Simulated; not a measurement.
# Mg2Bi2Ca, PBE: a self-consistent calculation at fixed positions

Program: an electronic-structure code (development build), plane waves with its own PAW datasets. The cell is strained, with displaced atoms. It was generated, and needn't be a real material.

## Input

Lengths are in Å, energies in eV and positions fractional. Keys for the starting density, mixing and convergence are left out.

```yaml
crystal:
  lattice:
    - [2.427607, 4.189319, 0.002685]
    - [-2.439903, 4.196418, 0.002526]
    - [0.000259, 0.004885, 8.007444]
  atoms:
    - { symbol: Mg, position: [0.360818, 0.24914, 0.620342] }
    - { symbol: Mg, position: [0.555222, 0.600513, 0.362072] }
    - { symbol: Bi, position: [0.339547, 0.288052, 0.2779] }
    - { symbol: Bi, position: [0.709733, 0.630267, 0.773364] }
    - { symbol: Ca, position: [0.061106, 0.962695, 0.96009] }
kpoints:
  mp_grid: { grid: [4, 4, 3], shift: [0.5, 0.5, 0.0] }
magnetization:
  spin_polarized: false
scf:
  occupations: { method: fermi_dirac }
  lower_state_search: "off"
hamiltonian:
  pseudopotentials: { kind: paw }
  xc: pbe
basis:
  ecutwfc: 420
```

## Result

- Free energy: -30458.6941 eV per cell, -6091.7388 eV per atom (its zero depends on the PAW datasets)
- Energy extrapolated to zero smearing: -30458.6931 eV per cell
- Valence electrons: 60
- k-points at the start of the run: 24
- Spin: not polarised

Electrons near each atom are the smooth valence density's integral over a sphere (radii in Å: Mg 1.40, Bi 1.40, Ca 1.40). The spheres may overlap, only waves up to 11 Å⁻¹ are summed, and the values aren't ionic charges.

| Atom | Electrons |
|---|---|
| Mg 1 | 8.87 |
| Mg 2 | 9.07 |
| Bi 3 | 13.10 |
| Bi 4 | 13.02 |
| Ca 5 | 8.35 |

Long-wave Fourier components of the smooth valence density, as its integral over the cell times exp(-iG·r), in electrons:

| h k l | d, Å | Re | Im |
|---|---|---|---|
| 0 0 1 | 8.007 | -4.57 | 1.54 |
| 0 1 0 | 4.215 | -9.48 | -4.25 |
| 1 0 0 | 4.204 | -14.6 | -4.71 |
| 1 1 0 | 4.193 | -7.90 | -3.86 |
| 0 0 2 | 4.004 | -14.4 | 9.77 |
| 0 1 1 | 3.731 | 1.47 | 8.87 |
| 0 1 -1 | 3.729 | 17.6 | 4.81 |
| 1 0 1 | 3.724 | 3.84 | 9.40 |
| 1 0 -1 | 3.721 | 25.4 | -3.25 |
| 1 1 1 | 3.716 | 15.2 | -7.11 |
| 1 1 -1 | 3.713 | 1.09 | 1.36 |
| 0 1 2 | 2.904 | 1.56 | -3.51 |
| 0 1 -2 | 2.902 | 22.8 | 6.79 |
| 1 0 2 | 2.900 | 4.25 | -5.03 |

This state isn't known to be the ground state.
